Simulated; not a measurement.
# F4Ni, PBE: a self-consistent calculation at fixed positions

Program: an electronic-structure code (development build), plane waves with its own PAW datasets. The cell is a crystal's, with a point defect. It was generated, and needn't be a real material.

## Input

Lengths are in Å, energies in eV and positions fractional. Keys for the starting density, mixing and convergence are left out.

```yaml
crystal:
  lattice:
    - [4.701421, -0.013676, 0.022159]
    - [-0.013676, 4.708635, -0.00052]
    - [0.014696, -0.000345, 3.09631]
  atoms:
    - { symbol: F, position: [0.302902, 0.318019, 0.967951] }
    - { symbol: F, position: [0.219618, 0.786811, 0.49898] }
    - { symbol: F, position: [0.665738, 0.682837, 0.026689] }
    - { symbol: F, position: [0.828238, 0.21326, 0.47557] }
    - { symbol: Ni, position: [0.018898, 0.988511, 0.964409] }
kpoints:
  mp_grid: { grid: [4, 4, 6], shift: [0.0, 0.0, 0.5] }
magnetization:
  spin_polarized: false
scf:
  occupations: { method: gaussian, width: 0.0823 }
  lower_state_search: "off"
hamiltonian:
  pseudopotentials: { kind: paw }
  xc: pbe
basis:
  ecutwfc: 420
```

## Result

- Free energy: -9066.2121 eV per cell, -1813.2424 eV per atom (its zero depends on the PAW datasets)
- Energy extrapolated to zero smearing: -9066.2009 eV per cell
- Valence electrons: 46
- k-points at the start of the run: 48
- Spin: not polarised

Electrons near each atom are the smooth valence density's integral over a sphere (radii in Å: F 0.96, Ni 1.38). The spheres may overlap, only waves up to 11 Å⁻¹ are summed, and the values aren't ionic charges.

| Atom | Electrons |
|---|---|
| F 1 | 6.47 |
| F 2 | 6.53 |
| F 3 | 6.44 |
| F 4 | 6.51 |
| Ni 5 | 17.20 |

Long-wave Fourier components of the smooth valence density, as the integral over the cell of the density times exp(-iG·r), in electrons:

| h k l | d, Å | Re | Im |
|---|---|---|---|
| 0 1 0 | 4.709 | 13.1 | 1.09 |
| 1 0 0 | 4.701 | 14.2 | -2.97 |
| 1 -1 0 | 3.337 | 15.5 | -0.08 |
| 1 1 0 | 3.317 | 17.4 | -3.03 |
| 0 0 1 | 3.096 | 12.9 | 2.31 |
| 1 0 1 | 2.597 | 7.37 | 1.21 |
| 0 1 -1 | 2.587 | 5.11 | -1.64 |
| 0 1 1 | 2.587 | 6.58 | 3.32 |
| 1 0 -1 | 2.575 | 2.17 | -3.68 |
| 0 2 0 | 2.354 | -2.59 | 1.73 |
| 2 0 0 | 2.351 | -1.17 | -1.89 |
| 1 -1 1 | 2.277 | 27.9 | 0.84 |
| 1 1 1 | 2.271 | -4.47 | 1.87 |
| 1 -1 -1 | 2.262 | 25.9 | -5.48 |

This state isn't known to be the ground state. Spin polarisation was switched off, and a magnetic state may lie much lower.
